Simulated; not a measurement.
# Pt4Eu2, a composed functional: a self-consistent calculation at fixed positions

Program: an electronic-structure code (development build), plane waves with its own PAW datasets. The cell is disordered. It was generated, and needn't be a real material.

## Input

Lengths are in Å, energies in eV and positions fractional. Keys for the starting density, mixing and convergence are left out.

```yaml
crystal:
  lattice:
    - [4.109097, -0.666338, 0.358337]
    - [0.169105, 4.870054, 0.866412]
    - [0.199585, -0.050441, 6.181918]
  atoms:
    - { symbol: Pt, position: [0.440564, 0.922401, 0.446224] }
    - { symbol: Pt, position: [0.607348, 0.276216, 0.862068] }
    - { symbol: Pt, position: [0.899429, 0.899015, 0.673798] }
    - { symbol: Pt, position: [0.050839, 0.175795, 0.082475] }
    - { symbol: Eu, position: [0.788419, 0.463034, 0.407975] }
    - { symbol: Eu, position: [0.384523, 0.719608, 0.034217] }
kpoints:
  mp_grid: { grid: [5, 4, 3], shift: [0.5, 0.5, 0.5] }
magnetization:
  spin_polarized: false
scf:
  occupations: { method: fermi_dirac }
  lower_state_search: "off"
hamiltonian:
  pseudopotentials: { kind: paw }
  xc: { exchange: rpw86, correlation: none }
basis:
  ecutwfc: 420
```

## Result

- Free energy: -67334.8185 eV per cell, -11222.4698 eV per atom (its zero depends on the PAW datasets)
- Energy extrapolated to zero smearing: -67334.5113 eV per cell
- Valence electrons: 106
- k-points at the start of the run: 30
- Spin: not polarised

Electrons near each atom are the smooth valence density's integral over a sphere (radii in Å: Pt 1.40, Eu 1.40). The spheres may overlap, only waves up to 11 Å⁻¹ are summed, and the values aren't ionic charges.

| Atom | Electrons |
|---|---|
| Pt 1 | 17.12 |
| Pt 2 | 17.23 |
| Pt 3 | 17.14 |
| Pt 4 | 17.16 |
| Eu 5 | 14.94 |
| Eu 6 | 15.02 |

Long-wave Fourier components of the smooth valence density, as its integral over the cell times exp(-iG·r), in electrons:

| h k l | d, Å | Re | Im |
|---|---|---|---|
| 0 0 1 | 6.038 | 3.76 | 2.11 |
| 0 1 0 | 4.837 | 13.7 | -2.10 |
| 0 1 1 | 4.166 | -4.80 | -7.29 |
| 1 0 0 | 4.113 | -5.58 | 11.0 |
| 1 0 1 | 3.644 | -11.8 | -14.1 |
| 0 1 -1 | 3.477 | -4.62 | -20.7 |
| 1 -1 0 | 3.358 | -7.49 | -0.90 |
| 1 0 -1 | 3.197 | 10.8 | -12.4 |
| 0 0 2 | 3.019 | 18.6 | 4.11 |
| 1 -1 -1 | 2.951 | -1.32 | 5.65 |
| 1 1 0 | 2.948 | 13.1 | -16.6 |
| 1 -1 1 | 2.918 | 15.5 | 22.9 |
| 1 1 1 | 2.903 | -9.76 | 9.43 |
| 0 1 2 | 2.802 | 9.32 | -9.40 |

This state isn't known to be the ground state.
